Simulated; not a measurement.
# P8Au4Ba2, PBE: a self-consistent calculation at fixed positions

Program: an electronic-structure code (development build), plane waves with its own PAW datasets. The cell is a crystal's, with a point defect. It was generated, and needn't be a real material.

## Input

Lengths are in Å, energies in eV and positions fractional. Keys for the starting density, mixing and convergence are left out.

```yaml
crystal:
  lattice:
    - [-3.180612, 4.30823, 0.014602]
    - [3.144844, 0.009684, 10.640733]
    - [3.265285, 4.370463, -0.032002]
  atoms:
    - { symbol: P, position: [0.280578, 0.570457, 0.964511] }
    - { symbol: Au, position: [0.968131, 0.923866, 0.279192] }
    - { symbol: Au, position: [0.702381, 0.421588, 0.045343] }
    - { symbol: Au, position: [0.028747, 0.075955, 0.712144] }
    - { symbol: Ba, position: [0.117446, 0.254947, 0.129717] }
    - { symbol: Ba, position: [0.880483, 0.745647, 0.876326] }
    - { symbol: P, position: [0.119227, 0.591309, 0.398208] }
    - { symbol: P, position: [0.473893, 0.591226, 0.503022] }
    - { symbol: P, position: [0.496889, 0.903784, 0.47523] }
    - { symbol: P, position: [0.403574, 0.904279, 0.11535] }
    - { symbol: P, position: [0.875316, 0.402168, 0.603382] }
    - { symbol: Au, position: [0.535545, 0.407449, 0.477919] }
    - { symbol: P, position: [0.48254, 0.09081, 0.532974] }
    - { symbol: P, position: [0.608312, 0.0905, 0.882034] }
kpoints:
  mp_grid: { grid: [4, 2, 4], shift: [0.0, 0.0, 0.5] }
magnetization:
  spin_polarized: true
scf:
  occupations: { method: fermi_dirac }
hamiltonian:
  pseudopotentials: { kind: paw }
  xc: pbe
total_charge: 1
basis:
  ecutwfc: 420
```

## Result

- Free energy: -70554.2630 eV per cell, -5039.5902 eV per atom (its zero depends on the PAW datasets)
- Energy extrapolated to zero smearing: -70554.1615 eV per cell
- Valence electrons: 135
- k-points at the start of the run: 16
- Spin: collinear, with every site's spin moment under 0.01 μB

Electrons near each atom are the smooth valence density's integral over a sphere (radii in Å: P 1.39, Au 1.40, Ba 1.40). The spheres may overlap, only waves up to 11 Å⁻¹ are summed, and the values aren't ionic charges.

| Atom | Electrons |
|---|---|
| P 1 | 4.39 |
| Au 2 | 17.98 |
| Au 3 | 18.18 |
| Au 4 | 18.09 |
| Ba 5 | 7.35 |
| Ba 6 | 7.34 |
| P 7 | 4.76 |
| P 8 | 4.99 |
| P 9 | 4.84 |
| P 10 | 4.92 |
| P 11 | 5.06 |
| Au 12 | 18.53 |
| P 13 | 4.89 |
| P 14 | 5.00 |

Long-wave Fourier components of the smooth valence density, as its integral over the cell times exp(-iG·r), in electrons:

| h k l | d, Å | Re | Im |
|---|---|---|---|
| 0 1 0 | 10.663 | 0.27 | -14.0 |
| 0 2 0 | 5.332 | 32.4 | 22.5 |
| 0 0 1 | 5.089 | -5.13 | -5.94 |
| 0 1 1 | 5.056 | 3.35 | 6.68 |
| 1 0 0 | 4.995 | 8.96 | 14.8 |
| 1 -1 0 | 4.974 | 28.8 | -20.6 |
| 1 0 1 | 4.339 | 11.3 | 11.3 |
| 0 1 -1 | 4.237 | -10.2 | -3.33 |
| 0 2 1 | 4.181 | 20.3 | -2.92 |
| 1 1 0 | 4.176 | 35.6 | -4.16 |
| 1 -2 0 | 4.140 | 18.6 | 20.6 |
| 1 -1 1 | 4.024 | -18.9 | -3.61 |
| 1 1 1 | 4.013 | -1.18 | -14.4 |
| 0 3 0 | 3.554 | 4.37 | -21.8 |

This state isn't known to be the ground state.
